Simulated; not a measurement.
# ReAg2Cl6, PBE: a self-consistent calculation at fixed positions

Program: an electronic-structure code (development build), plane waves with its own PAW datasets. The cell is strained, with displaced atoms. It was generated, and needn't be a real material.

## Input

Lengths are in Å, energies in eV and positions fractional. Keys for the starting density, mixing and convergence are left out.

```yaml
crystal:
  lattice:
    - [6.508511, -0.015744, -0.000494]
    - [-3.26789, 5.661077, -0.000236]
    - [-3.259219, 1.8918, 5.526614]
  atoms:
    - { symbol: Re, position: [0.501591, 0.503117, 0.487985] }
    - { symbol: Ag, position: [0.752981, 0.223958, 0.294441] }
    - { symbol: Ag, position: [0.2339, 0.76974, 0.707521] }
    - { symbol: Cl, position: [0.368217, 0.253155, 0.265953] }
    - { symbol: Cl, position: [0.740306, 0.847618, 0.255596] }
    - { symbol: Cl, position: [0.126309, 0.617576, 0.244836] }
    - { symbol: Cl, position: [0.624615, 0.738568, 0.722811] }
    - { symbol: Cl, position: [0.275177, 0.161209, 0.734012] }
    - { symbol: Cl, position: [0.844576, 0.374237, 0.749013] }
kpoints:
  mp_grid: { grid: [4, 4, 3], shift: [0.0, 0.0, 0.5] }
magnetization:
  spin_polarized: false
scf:
  occupations: { method: fermi_dirac }
  lower_state_search: "off"
hamiltonian:
  pseudopotentials: { kind: paw }
  xc: pbe
basis:
  ecutwfc: 420
```

## Result

- Free energy: -32530.2837 eV per cell, -3614.4760 eV per atom (its zero depends on the PAW datasets)
- Energy extrapolated to zero smearing: -32530.1489 eV per cell
- Valence electrons: 95
- k-points at the start of the run: 26
- Spin: not polarised

Electrons near each atom are the smooth valence density's integral over a sphere (radii in Å: Re 1.40, Ag 1.40, Cl 1.28). The spheres may overlap, only waves up to 11 Å⁻¹ are summed, and the values aren't ionic charges.

| Atom | Electrons |
|---|---|
| Re 1 | 13.78 |
| Ag 2 | 17.92 |
| Ag 3 | 17.89 |
| Cl 4 | 6.29 |
| Cl 5 | 6.28 |
| Cl 6 | 6.23 |
| Cl 7 | 6.27 |
| Cl 8 | 6.29 |
| Cl 9 | 6.27 |

Long-wave Fourier components of the smooth valence density, as its integral over the cell times exp(-iG·r), in electrons:

| h k l | d, Å | Re | Im |
|---|---|---|---|
| 0 0 1 | 5.527 | -23.3 | -0.93 |
| 0 1 0 | 5.351 | -9.73 | -0.06 |
| 1 -1 -1 | 5.350 | -12.8 | 0.93 |
| 1 0 0 | 5.330 | -11.9 | 0.73 |
| 0 1 1 | 4.670 | -14.8 | -0.05 |
| 1 -1 0 | 4.670 | -14.1 | -1.45 |
| 1 0 -1 | 4.657 | -13.2 | -1.09 |
| 0 1 -1 | 3.343 | 29.1 | 0.09 |
| 1 -1 -2 | 3.343 | 29.8 | 0.79 |
| 1 0 1 | 3.337 | 31.5 | 0.39 |
| 1 -2 -1 | 3.268 | 26.0 | 0.09 |
| 1 1 0 | 3.255 | 23.8 | 1.71 |
| 2 -1 -1 | 3.254 | 25.6 | 0.72 |
| 1 -1 1 | 2.860 | 3.15 | -0.52 |

This state isn't known to be the ground state.
